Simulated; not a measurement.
# Sr2ZnMoAl6, a composed functional: a self-consistent calculation at fixed positions

Program: an electronic-structure code (development build), plane waves with its own PAW datasets. The cell is a known structure type with other elements put in, at an estimated volume. It was generated, and needn't be a real material.

## Input

Lengths are in Å, energies in eV and positions fractional. Keys for the starting density, mixing and convergence are left out.

```yaml
crystal:
  lattice:
    - [0.0, 6.04740713, 0.0]
    - [6.04740713, 0.0, 0.0]
    - [3.02370356, 3.02370356, -4.32240659]
  atoms:
    - { symbol: Sr, position: [0.75, 0.25, 0.5] }
    - { symbol: Sr, position: [0.25, 0.75, 0.5] }
    - { symbol: Zn, position: [0.0, 0.0, 0.0] }
    - { symbol: Mo, position: [0.5, 0.5, 0.0] }
    - { symbol: Al, position: [0.26114, 0.26114, 0.47772] }
    - { symbol: Al, position: [0.73886, 0.73886, 0.52228] }
    - { symbol: Al, position: [0.29333, 0.22558, 0.0] }
    - { symbol: Al, position: [0.22558, 0.70667, 0.0] }
    - { symbol: Al, position: [0.70667, 0.77442, 0.0] }
    - { symbol: Al, position: [0.77442, 0.29333, 0.0] }
kpoints:
  mp_grid: { grid: [4, 4, 4], shift: [0.0, 0.0, 0.0] }
magnetization:
  spin_polarized: false
scf:
  occupations: { method: fermi_dirac }
  lower_state_search: "off"
hamiltonian:
  pseudopotentials: { kind: paw }
  xc:
    exchange: { pbe: { weight: 1.0, kappa: 0.986, mu: 0.2676 } }
    correlation: pbe
basis:
  ecutwfc: 420
```

## Result

- Free energy: -18747.6940 eV per cell, -1874.7694 eV per atom (its zero depends on the PAW datasets)
- Energy extrapolated to zero smearing: -18747.6572 eV per cell
- Valence electrons: 64
- k-points at the start of the run: 14
- Spin: not polarised

Electrons near each atom are the smooth valence density's integral over a sphere (radii in Å: Sr 1.40, Zn 1.40, Mo 1.40, Al 1.40). The spheres may overlap, only waves up to 11 Å⁻¹ are summed, and the values aren't ionic charges.

| Atom | Electrons |
|---|---|
| Sr 1 | 8.43 |
| Sr 2 | 8.43 |
| Zn 3 | 12.37 |
| Mo 4 | 14.48 |
| Al 5 | 2.96 |
| Al 6 | 2.96 |
| Al 7 | 2.95 |
| Al 8 | 2.95 |
| Al 9 | 2.95 |
| Al 10 | 2.95 |

Long-wave Fourier components of the smooth valence density, as its integral over the cell times exp(-iG·r), in electrons:

| h k l | d, Å | Re | Im |
|---|---|---|---|
| 0 1 0 | 4.955 | -1.68 | 0.00 |
| 0 1 1 | 4.955 | -1.68 | 0.00 |
| 1 0 0 | 4.955 | -1.68 | 0.00 |
| 1 0 1 | 4.955 | -1.68 | 0.00 |
| 0 0 1 | 4.322 | 10.2 | 0.00 |
| 1 1 1 | 4.276 | 9.88 | 0.00 |
| 1 -1 0 | 4.276 | 9.88 | 0.00 |
| 1 1 0 | 3.040 | 24.9 | 0.00 |
| 1 1 2 | 3.040 | 24.9 | 0.00 |
| 1 -1 1 | 3.040 | 24.9 | 0.00 |
| 1 -1 -1 | 3.040 | 24.9 | 0.00 |
| 0 2 1 | 3.024 | 25.0 | 0.00 |
| 2 0 1 | 3.024 | 25.0 | 0.00 |
| 0 1 2 | 2.601 | 1.18 | 0.00 |

This state isn't known to be the ground state.
